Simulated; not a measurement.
# ReF8, r2SCAN: a self-consistent calculation at fixed positions

Program: an electronic-structure code (development build), plane waves with its own PAW datasets. The cell is a known structure type with other elements put in, then strained and with its atoms displaced. It was generated, and needn't be a real material.

## Input

Lengths are in Å, energies in eV and positions fractional. Keys for the starting density, mixing and convergence are left out.

```yaml
crystal:
  lattice:
    - [2.984761, 5.069048, -0.161386]
    - [-3.30492, 5.253892, -0.012776]
    - [-0.115627, -0.078235, 4.750561]
  atoms:
    - { symbol: Re, position: [0.993744, 0.00693, 0.990514] }
    - { symbol: F, position: [0.658637, 0.669967, 0.686468] }
    - { symbol: F, position: [0.327913, 0.329792, 0.286816] }
    - { symbol: F, position: [0.317929, 0.823219, 0.228622] }
    - { symbol: F, position: [0.834788, 0.309202, 0.253117] }
    - { symbol: F, position: [0.839162, 0.848361, 0.25811] }
    - { symbol: F, position: [0.160453, 0.156803, 0.781867] }
    - { symbol: F, position: [0.134295, 0.720322, 0.767339] }
    - { symbol: F, position: [0.69633, 0.135607, 0.774263] }
kpoints:
  mp_grid: { grid: [4, 3, 4], shift: [0.5, 0.5, 0.5] }
magnetization:
  spin_polarized: false
scf:
  occupations: { method: fermi_dirac }
  lower_state_search: "off"
hamiltonian:
  pseudopotentials: { kind: paw }
  xc: r2scan
basis:
  ecutwfc: 500
```

## Result

- Free energy: -17347.0118 eV per cell, -1927.4458 eV per atom (its zero depends on the PAW datasets)
- Energy extrapolated to zero smearing: -17346.7832 eV per cell
- Valence electrons: 71
- k-points at the start of the run: 24
- Spin: not polarised

Electrons near each atom are the smooth valence density's integral over a sphere (radii in Å: Re 1.40, F 0.96). The spheres may overlap, only waves up to 11 Å⁻¹ are summed, and the values aren't ionic charges.

| Atom | Electrons |
|---|---|
| Re 1 | 13.70 |
| F 2 | 6.40 |
| F 3 | 6.40 |
| F 4 | 6.58 |
| F 5 | 6.54 |
| F 6 | 6.55 |
| F 7 | 6.60 |
| F 8 | 6.61 |
| F 9 | 6.67 |

Long-wave Fourier components of the smooth valence density, as its integral over the cell times exp(-iG·r), in electrons:

| h k l | d, Å | Re | Im |
|---|---|---|---|
| 0 1 0 | 5.512 | 16.1 | 0.70 |
| 1 0 0 | 5.219 | 14.3 | 1.13 |
| 1 1 0 | 5.152 | 14.6 | 0.36 |
| 0 0 1 | 4.744 | 10.2 | -0.03 |
| 0 1 1 | 3.640 | 10.3 | 1.07 |
| 1 0 -1 | 3.619 | 12.4 | -3.66 |
| 1 1 -1 | 3.553 | 10.2 | 0.16 |
| 0 1 -1 | 3.553 | 14.0 | -4.31 |
| 1 1 1 | 3.430 | 13.0 | 0.34 |
| 1 0 1 | 3.412 | 9.64 | -0.45 |
| 1 -1 0 | 3.138 | 9.39 | 1.23 |
| 1 2 0 | 3.094 | 8.82 | 3.65 |
| 2 1 0 | 2.938 | 7.97 | 1.99 |
| 0 2 0 | 2.756 | -14.3 | 0.18 |

This state isn't known to be the ground state.
